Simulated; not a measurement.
# CSn2S4, a composed functional: a self-consistent calculation at fixed positions

Program: an electronic-structure code (development build), plane waves with its own PAW datasets. The cell is a known structure type with other elements put in, at an estimated volume. It was generated, and needn't be a real material.

## Input

Lengths are in Å, energies in eV and positions fractional. Keys for the starting density, mixing and convergence are left out.

```yaml
crystal:
  lattice:
    - [0.0, 5.63967, 0.0]
    - [5.63967, 0.0, 0.0]
    - [2.819835, 2.819835, -5.215028]
  atoms:
    - { symbol: C, position: [0.0, 0.0, 0.0] }
    - { symbol: Sn, position: [0.0, 0.5, 0.0] }
    - { symbol: Sn, position: [0.5, 0.0, 0.0] }
    - { symbol: S, position: [0.357, 0.357, 0.7622] }
    - { symbol: S, position: [0.643, 0.1192, 0.2378] }
    - { symbol: S, position: [0.8808, 0.8808, 0.7622] }
    - { symbol: S, position: [0.1192, 0.643, 0.2378] }
kpoints:
  mp_grid: { grid: [4, 4, 4], shift: [0.0, 0.0, 0.5] }
magnetization:
  spin_polarized: false
scf:
  occupations: { method: fermi_dirac }
  lower_state_search: "off"
hamiltonian:
  pseudopotentials: { kind: paw }
  xc: { exchange: b88, correlation: pbe }
basis:
  ecutwfc: 420
```

## Result

- Free energy: -15955.9764 eV per cell, -2279.4252 eV per atom (its zero depends on the PAW datasets)
- Energy extrapolated to zero smearing: -15955.9241 eV per cell
- Valence electrons: 56
- k-points at the start of the run: 11
- Spin: not polarised

Electrons near each atom are the smooth valence density's integral over a sphere (radii in Å: C 1.06, Sn 1.40, S 1.32). The spheres may overlap, only waves up to 11 Å⁻¹ are summed, and the values aren't ionic charges.

| Atom | Electrons |
|---|---|
| C 1 | 3.29 |
| Sn 2 | 12.63 |
| Sn 3 | 12.63 |
| S 4 | 5.42 |
| S 5 | 5.42 |
| S 6 | 5.42 |
| S 7 | 5.42 |

Long-wave Fourier components of the smooth valence density, as its integral over the cell times exp(-iG·r), in electrons:

| h k l | d, Å | Re | Im |
|---|---|---|---|
| 0 0 1 | 5.215 | 27.1 | 0.00 |
| 0 1 0 | 4.961 | 4.13 | 0.00 |
| 0 1 1 | 4.961 | 4.13 | 0.00 |
| 1 0 0 | 4.961 | 4.13 | 0.00 |
| 1 0 1 | 4.961 | 4.13 | 0.00 |
| 1 1 1 | 3.988 | -16.7 | 0.00 |
| 1 -1 0 | 3.988 | -16.7 | 0.00 |
| 1 1 0 | 3.168 | -14.7 | 11.4 |
| 1 1 2 | 3.168 | -14.7 | -11.4 |
| 1 -1 1 | 3.168 | -14.7 | 11.4 |
| 1 -1 -1 | 3.168 | -14.7 | -11.4 |
| 0 1 2 | 2.959 | 1.64 | 0.00 |
| 0 1 -1 | 2.959 | 1.64 | 0.00 |
| 1 0 2 | 2.959 | 1.64 | 0.00 |

This state isn't known to be the ground state.
